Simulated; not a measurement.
# Cs2InAgCl6, PBE: a self-consistent calculation at fixed positions

Program: an electronic-structure code (development build), plane waves with its own PAW datasets. The cell matches entry 1546186 of the Crystallography Open Database, at 1.021 times its volume per atom.

## Input

Lengths are in Å, energies in eV and positions fractional. Keys for the starting density, mixing and convergence are left out.

```yaml
crystal:
  lattice:
    - [0.0, 5.270125, 5.270125]
    - [5.270125, 0.0, 5.270125]
    - [5.270125, 5.270125, 0.0]
  atoms:
    - { symbol: Cs, position: [0.25, 0.25, 0.25] }
    - { symbol: Cs, position: [0.75, 0.75, 0.75] }
    - { symbol: In, position: [0.0, 0.0, 0.0] }
    - { symbol: Ag, position: [0.5, 0.5, 0.5] }
    - { symbol: Cl, position: [0.76021, 0.23979, 0.23979] }
    - { symbol: Cl, position: [0.23979, 0.76021, 0.23979] }
    - { symbol: Cl, position: [0.23979, 0.76021, 0.76021] }
    - { symbol: Cl, position: [0.76021, 0.23979, 0.76021] }
    - { symbol: Cl, position: [0.23979, 0.23979, 0.76021] }
    - { symbol: Cl, position: [0.76021, 0.76021, 0.23979] }
kpoints:
  mp_grid: { grid: [3, 3, 3], shift: [0.0, 0.0, 0.0] }
magnetization:
  spin_polarized: false
scf:
  occupations: { method: fermi_dirac }
  lower_state_search: "off"
hamiltonian:
  pseudopotentials: { kind: paw }
  xc: pbe
basis:
  ecutwfc: 420
```

## Result

- Free energy: -31020.8018 eV per cell, -3102.0802 eV per atom (its zero depends on the PAW datasets)
- Energy extrapolated to zero smearing: -31020.8013 eV per cell
- Valence electrons: 92
- k-points at the start of the run: 4
- Spin: not polarised

Electrons near each atom are the smooth valence density's integral over a sphere (radii in Å: Cs 1.40, In 1.40, Ag 1.40, Cl 1.28). The spheres may overlap, only waves up to 11 Å⁻¹ are summed, and the values aren't ionic charges.

| Atom | Electrons |
|---|---|
| Cs 1 | 6.68 |
| Cs 2 | 6.68 |
| In 3 | 11.39 |
| Ag 4 | 17.83 |
| Cl 5 | 6.23 |
| Cl 6 | 6.23 |
| Cl 7 | 6.23 |
| Cl 8 | 6.23 |
| Cl 9 | 6.23 |
| Cl 10 | 6.23 |

Long-wave Fourier components of the smooth valence density, as its integral over the cell times exp(-iG·r), in electrons:

| h k l | d, Å | Re | Im |
|---|---|---|---|
| 0 0 1 | 6.085 | -3.70 | 0.00 |
| 0 1 0 | 6.085 | -3.70 | 0.00 |
| 1 0 0 | 6.085 | -3.70 | 0.00 |
| 1 1 1 | 6.085 | -3.70 | 0.00 |
| 0 1 1 | 5.270 | 26.1 | 0.00 |
| 1 0 1 | 5.270 | 26.1 | 0.00 |
| 1 1 0 | 5.270 | 26.1 | 0.00 |
| 0 1 -1 | 3.727 | 22.7 | 0.00 |
| 1 0 -1 | 3.727 | 22.7 | 0.00 |
| 1 1 2 | 3.727 | 22.7 | 0.00 |
| 1 -1 0 | 3.727 | 22.7 | 0.00 |
| 1 2 1 | 3.727 | 22.7 | 0.00 |
| 2 1 1 | 3.727 | 22.7 | 0.00 |
| 0 1 2 | 3.178 | -5.83 | 0.00 |

This state isn't known to be the ground state.
